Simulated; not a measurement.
# Ge2In2, LDA with spin-orbit coupling: a self-consistent calculation at fixed positions

Program: an electronic-structure code (development build), plane waves with its own PAW datasets. The cell is a known structure type with other elements put in, then strained and with its atoms displaced. It was generated, and needn't be a real material.

## Input

Lengths are in Å, energies in eV and positions fractional. Keys for the starting density, mixing and convergence are left out.

```yaml
crystal:
  lattice:
    - [5.377844, -0.000109, -0.030436]
    - [-0.000102, 5.108649, -0.052628]
    - [-0.016321, -0.030091, 2.936568]
  atoms:
    - { symbol: Ge, position: [0.001987, 0.497086, 0.188156] }
    - { symbol: Ge, position: [0.50232, 0.007391, 0.842144] }
    - { symbol: In, position: [0.014655, 0.984696, 0.983865] }
    - { symbol: In, position: [0.497261, 0.498776, 0.951222] }
kpoints:
  mp_grid: { grid: [4, 4, 6], shift: [0.0, 0.0, 0.0] }
magnetization:
  noncollinear: true
  spin_orbit: true
scf:
  occupations: { method: fermi_dirac }
hamiltonian:
  pseudopotentials: { kind: paw_fr }
  xc: lda
basis:
  ecutwfc: 420
```

## Result

- Free energy: -19348.7101 eV per cell, -4837.1775 eV per atom (its zero depends on the PAW datasets)
- Energy extrapolated to zero smearing: -19348.6777 eV per cell
- Valence electrons: 54
- k-points at the start of the run: 52
- Spin: spinor wavefunctions, with every site's spin moment under 0.01 μB

Electrons near each atom are the smooth valence density's integral over a sphere (radii in Å: Ge 1.40, In 1.40). The spheres may overlap, only waves up to 11 Å⁻¹ are summed, and the values aren't ionic charges.

| Atom | Electrons |
|---|---|
| Ge 1 | 12.94 |
| Ge 2 | 13.00 |
| In 3 | 11.68 |
| In 4 | 11.67 |

Long-wave Fourier components of the smooth valence density, as its integral over the cell times exp(-iG·r), in electrons:

| h k l | d, Å | Re | Im |
|---|---|---|---|
| 1 0 0 | 5.378 | -0.05 | -1.14 |
| 0 1 0 | 5.108 | -0.04 | 0.14 |
| 1 -1 0 | 3.704 | -3.95 | -1.59 |
| 1 1 0 | 3.703 | -3.78 | 0.85 |
| 0 0 1 | 2.936 | 23.3 | 2.14 |
| 2 0 0 | 2.689 | 31.5 | -1.50 |
| 1 0 -1 | 2.589 | -1.13 | 16.2 |
| 0 1 -1 | 2.568 | 1.56 | -13.9 |
| 1 0 1 | 2.565 | -1.34 | -17.4 |
| 0 2 0 | 2.554 | 30.1 | 0.84 |
| 0 1 1 | 2.523 | 1.84 | 14.3 |
| 2 -1 0 | 2.380 | -0.23 | -1.30 |
| 2 1 0 | 2.379 | -0.05 | -1.34 |
| 1 1 -1 | 2.326 | 4.17 | -2.63 |

This state isn't known to be the ground state.
